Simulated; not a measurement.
# Yb4Mg4Pd4, r2SCAN: a self-consistent calculation at fixed positions

Program: an electronic-structure code (development build), plane waves with its own PAW datasets. The cell is strained, with displaced atoms. It was generated, and needn't be a real material.

## Input

Lengths are in Å, energies in eV and positions fractional. Keys for the starting density, mixing and convergence are left out.

```yaml
crystal:
  lattice:
    - [6.951832, 0.144718, 0.075189]
    - [0.084184, 4.105984, 0.026543]
    - [0.087672, 0.053205, 8.782231]
  atoms:
    - { symbol: Yb, position: [0.0459, 0.237293, 0.665698] }
    - { symbol: Yb, position: [0.463269, 0.750719, 0.166312] }
    - { symbol: Yb, position: [0.543268, 0.241256, 0.831217] }
    - { symbol: Yb, position: [0.956289, 0.748666, 0.330788] }
    - { symbol: Mg, position: [0.127893, 0.275849, 0.070088] }
    - { symbol: Mg, position: [0.344392, 0.747266, 0.560838] }
    - { symbol: Mg, position: [0.63098, 0.238027, 0.459313] }
    - { symbol: Mg, position: [0.869592, 0.758167, 0.951056] }
    - { symbol: Pd, position: [0.284334, 0.243237, 0.373794] }
    - { symbol: Pd, position: [0.225681, 0.786397, 0.863271] }
    - { symbol: Pd, position: [0.749443, 0.266727, 0.130207] }
    - { symbol: Pd, position: [0.728832, 0.727321, 0.637426] }
kpoints:
  mp_grid: { grid: [3, 5, 2], shift: [0.5, 0.0, 0.0] }
magnetization:
  spin_polarized: false
scf:
  occupations: { method: fermi_dirac, width: 0.044 }
  lower_state_search: standard
hamiltonian:
  pseudopotentials: { kind: paw }
  xc: r2scan
basis:
  ecutwfc: 500
```

## Result

- Free energy: -90879.4330 eV per cell, -7573.2861 eV per atom (its zero depends on the PAW datasets)
- Energy extrapolated to zero smearing: -90879.4020 eV per cell
- Valence electrons: 208
- k-points at the start of the run: 16
- Spin: not polarised

Electrons near each atom are the smooth valence density's integral over a sphere (radii in Å: Yb 1.40, Mg 1.40, Pd 1.40). The spheres may overlap, only waves up to 11 Å⁻¹ are summed, and the values aren't ionic charges.

| Atom | Electrons |
|---|---|
| Yb 1 | 22.08 |
| Yb 2 | 22.08 |
| Yb 3 | 22.06 |
| Yb 4 | 22.03 |
| Mg 5 | 9.06 |
| Mg 6 | 9.14 |
| Mg 7 | 9.14 |
| Mg 8 | 9.12 |
| Pd 9 | 17.43 |
| Pd 10 | 17.41 |
| Pd 11 | 17.43 |
| Pd 12 | 17.41 |

Long-wave Fourier components of the smooth valence density, as its integral over the cell times exp(-iG·r), in electrons:

| h k l | d, Å | Re | Im |
|---|---|---|---|
| 0 0 1 | 8.780 | -0.64 | 1.18 |
| 1 0 0 | 6.946 | -2.36 | 0.22 |
| 1 0 1 | 5.503 | -12.0 | 4.10 |
| 1 0 -1 | 5.394 | -14.4 | 1.46 |
| 0 0 2 | 4.390 | -20.4 | -3.99 |
| 0 1 0 | 4.103 | 2.40 | -0.21 |
| 1 0 2 | 3.746 | 22.0 | 0.43 |
| 0 1 1 | 3.734 | 14.1 | 5.71 |
| 0 1 -1 | 3.700 | -13.0 | -2.62 |
| 1 0 -2 | 3.677 | -21.3 | -0.33 |
| 1 1 0 | 3.598 | -0.25 | -1.39 |
| 2 0 0 | 3.473 | 7.27 | -4.23 |
| 1 -1 0 | 3.471 | -0.01 | -9.03 |
| 1 1 1 | 3.354 | 23.6 | 2.35 |

This state isn't known to be the ground state.
